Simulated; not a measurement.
# C2H3, r2SCAN: a self-consistent calculation at fixed positions

Program: an electronic-structure code (development build), plane waves with its own PAW datasets. The system is an isolated atom, molecule or cluster in a periodic box.

## Input

Lengths are in Å, energies in eV and positions fractional. Keys for the starting density, mixing and convergence are left out.

```yaml
crystal:
  lattice:
    - [10.941755, 0.0, 0.0]
    - [0.0, 11.573956, 0.0]
    - [0.0, 0.0, 11.801941]
  atoms:
    - { symbol: C, position: [0.513748645, 0.509262433, 0.464174761] }
    - { symbol: C, position: [0.427329987, 0.487660443, 0.540191696], spin: 1.0 }
    - { symbol: H, position: [0.506216415, 0.593658486, 0.416910307] }
    - { symbol: H, position: [0.576108368, 0.451673041, 0.44071623] }
    - { symbol: H, position: [0.423891632, 0.406341514, 0.583089693] }
kpoints:
  mp_grid: { grid: [1, 1, 1], shift: [0.0, 0.0, 0.0] }
magnetization:
  spin_polarized: true
scf:
  occupations: { method: fermi_dirac }
hamiltonian:
  pseudopotentials: { kind: paw }
  xc: r2scan
basis:
  ecutwfc: 500
```

## Result

- Free energy: -548.1065 eV per cell, -109.6213 eV per atom (its zero depends on the PAW datasets)
- Energy extrapolated to zero smearing: -548.1065 eV per cell
- Valence electrons: 11
- k-points at the start of the run: 1
- Spin: collinear
- Total spin moment of the cell: about 1.0 μB

Electrons near each atom are the smooth valence density's integral over a sphere (radii in Å: C 1.06, H 0.66). The spheres may overlap, only waves up to 11 Å⁻¹ are summed, and the values aren't ionic charges. The spin moments are the program's own, from other spheres that don't overlap.

| Atom | Electrons | Spin moment, μB |
|---|---|---|
| C 1 | 4.65 | -0.02 |
| C 2 | 4.18 | 0.19 |
| H 3 | 0.82 | 0.02 |
| H 4 | 0.99 | 0.02 |
| H 5 | 0.88 | 0.02 |

Long-wave Fourier components of the smooth valence density, as its integral over the cell times exp(-iG·r), in electrons:

| h k l | d, Å | Re | Im |
|---|---|---|---|
| 0 0 1 | 11.802 | -10.1 | -0.22 |
| 0 1 0 | 11.574 | -10.3 | -0.31 |
| 1 0 0 | 10.942 | -9.93 | -1.37 |
| 0 1 1 | 8.263 | 9.90 | 0.49 |
| 0 1 -1 | 8.263 | 8.94 | 0.08 |
| 1 0 1 | 8.024 | 9.92 | 1.57 |
| 1 0 -1 | 8.024 | 8.28 | 0.92 |
| 1 1 0 | 7.951 | 8.97 | 1.46 |
| 1 -1 0 | 7.951 | 9.55 | 1.07 |
| 1 1 1 | 6.594 | -9.45 | -1.79 |
| 1 1 -1 | 6.594 | -7.06 | -0.88 |
| 1 -1 1 | 6.594 | -9.07 | -1.12 |
| 1 -1 -1 | 6.594 | -8.45 | -0.82 |
| 0 0 2 | 5.901 | 7.70 | 0.41 |

This state isn't known to be the ground state.
